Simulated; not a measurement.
# SnH4, PBE0: a self-consistent calculation at fixed positions

Program: an electronic-structure code (development build), plane waves with its own PAW datasets. The system is an isolated atom, molecule or cluster in a periodic box.

## Input

Lengths are in Å, energies in eV and positions fractional. Keys for the starting density, mixing and convergence are left out.

```yaml
crystal:
  lattice:
    - [10.4992, 0.0, 0.0]
    - [0.0, 11.154508, 0.0]
    - [0.0, 0.0, 11.135947]
  atoms:
    - { symbol: Sn, position: [0.503935231, 0.501550564, 0.486552751] }
    - { symbol: H, position: [0.595653472, 0.374715881, 0.466704973] }
    - { symbol: H, position: [0.601896222, 0.625284119, 0.481814195] }
    - { symbol: H, position: [0.430027575, 0.490735664, 0.624659556] }
    - { symbol: H, position: [0.398103778, 0.511405403, 0.375340444] }
kpoints:
  mp_grid: { grid: [1, 1, 1], shift: [0, 0, 0] }
magnetization:
  spin_polarized: false
scf:
  occupations: { method: cold, width: 0.1741 }
hamiltonian:
  pseudopotentials: { kind: paw }
  xc: pbe0
basis:
  ecutwfc: 420
```

## Result

- Free energy: -6089.9539 eV per cell, -1217.9908 eV per atom (its zero depends on the PAW datasets)
- Valence electrons: 18
- k-points at the start of the run: 1
- Spin: not polarised

Electrons near each atom are the smooth valence density's integral over a sphere (radii in Å: Sn 1.40, H 0.66). The spheres may overlap, only waves up to 11 Å⁻¹ are summed, and the values aren't ionic charges.

| Atom | Electrons |
|---|---|
| Sn 1 | 12.59 |
| H 2 | 0.65 |
| H 3 | 0.65 |
| H 4 | 0.65 |
| H 5 | 0.68 |

Long-wave Fourier components of the smooth valence density, as its integral over the cell times exp(-iG·r), in electrons:

| h k l | d, Å | Re | Im |
|---|---|---|---|
| 0 1 0 | 11.155 | -16.6 | 0.14 |
| 0 0 1 | 11.136 | -16.6 | -1.43 |
| 1 0 0 | 10.499 | -16.4 | 0.48 |
| 0 1 1 | 7.881 | 15.3 | 1.14 |
| 0 1 -1 | 7.881 | 15.2 | -1.42 |
| 1 1 0 | 7.645 | 15.3 | -0.21 |
| 1 -1 0 | 7.645 | 15.3 | 0.00 |
| 1 0 1 | 7.639 | 15.3 | 0.49 |
| 1 0 -1 | 7.639 | 15.1 | -1.98 |
| 1 1 1 | 6.303 | -14.2 | -0.70 |
| 1 1 -1 | 6.303 | -14.0 | 1.68 |
| 1 -1 1 | 6.303 | -14.2 | -0.75 |
| 1 -1 -1 | 6.303 | -14.1 | 1.30 |
| 0 2 0 | 5.577 | 13.3 | -0.25 |

This state isn't known to be the ground state.
